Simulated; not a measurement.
# PtSbMn, a composed functional: a self-consistent calculation at fixed positions

Program: an electronic-structure code (development build), plane waves with its own PAW datasets. The cell is a known structure type with other elements put in, at an estimated volume. It was generated, and needn't be a real material.

## Input

Lengths are in Å, energies in eV and positions fractional. Keys for the starting density, mixing and convergence are left out.

```yaml
crystal:
  lattice:
    - [0.0, 3.174259, 3.174259]
    - [3.174259, 0.0, 3.174259]
    - [3.174259, 3.174259, 0.0]
  atoms:
    - { symbol: Pt, position: [0.5, 0.5, 0.5] }
    - { symbol: Sb, position: [0.0, 0.0, 0.0] }
    - { symbol: Mn, position: [0.25, 0.25, 0.25] }
kpoints:
  mp_grid: { grid: [5, 5, 5], shift: [0.0, 0.0, 0.0] }
magnetization:
  spin_polarized: false
scf:
  occupations: { method: cold, width: 0.055 }
  lower_state_search: "off"
hamiltonian:
  pseudopotentials: { kind: paw }
  xc: { exchange: r2scan, correlation: pbe }
basis:
  ecutwfc: 500
```

## Result

- Free energy: -22935.2069 eV per cell, -7645.0690 eV per atom (its zero depends on the PAW datasets)
- Energy extrapolated to zero smearing: -22935.2041 eV per cell
- Valence electrons: 48
- k-points at the start of the run: 10
- Spin: not polarised

Electrons near each atom are the smooth valence density's integral over a sphere (radii in Å: Pt 1.40, Sb 1.40, Mn 1.40). The spheres may overlap, only waves up to 11 Å⁻¹ are summed, and the values aren't ionic charges.

| Atom | Electrons |
|---|---|
| Pt 1 | 16.80 |
| Sb 2 | 13.03 |
| Mn 3 | 14.39 |

Long-wave Fourier components of the smooth valence density, as its integral over the cell times exp(-iG·r), in electrons:

| h k l | d, Å | Re | Im |
|---|---|---|---|
| 0 0 1 | 3.665 | -2.48 | -11.6 |
| 0 1 0 | 3.665 | -2.48 | -11.6 |
| 1 0 0 | 3.665 | -2.48 | -11.6 |
| 1 1 1 | 3.665 | -2.48 | 11.6 |
| 0 1 1 | 3.174 | 9.91 | 0.00 |
| 1 0 1 | 3.174 | 9.91 | 0.00 |
| 1 1 0 | 3.174 | 9.91 | 0.00 |
| 0 1 -1 | 2.244 | 22.7 | 0.00 |
| 1 0 -1 | 2.244 | 22.7 | 0.00 |
| 1 1 2 | 2.244 | 22.7 | 0.00 |
| 1 2 1 | 2.244 | 22.7 | 0.00 |
| 1 -1 0 | 2.244 | 22.7 | 0.00 |
| 2 1 1 | 2.244 | 22.7 | 0.00 |
| 0 1 2 | 1.914 | -0.39 | 7.06 |

This state isn't known to be the ground state.
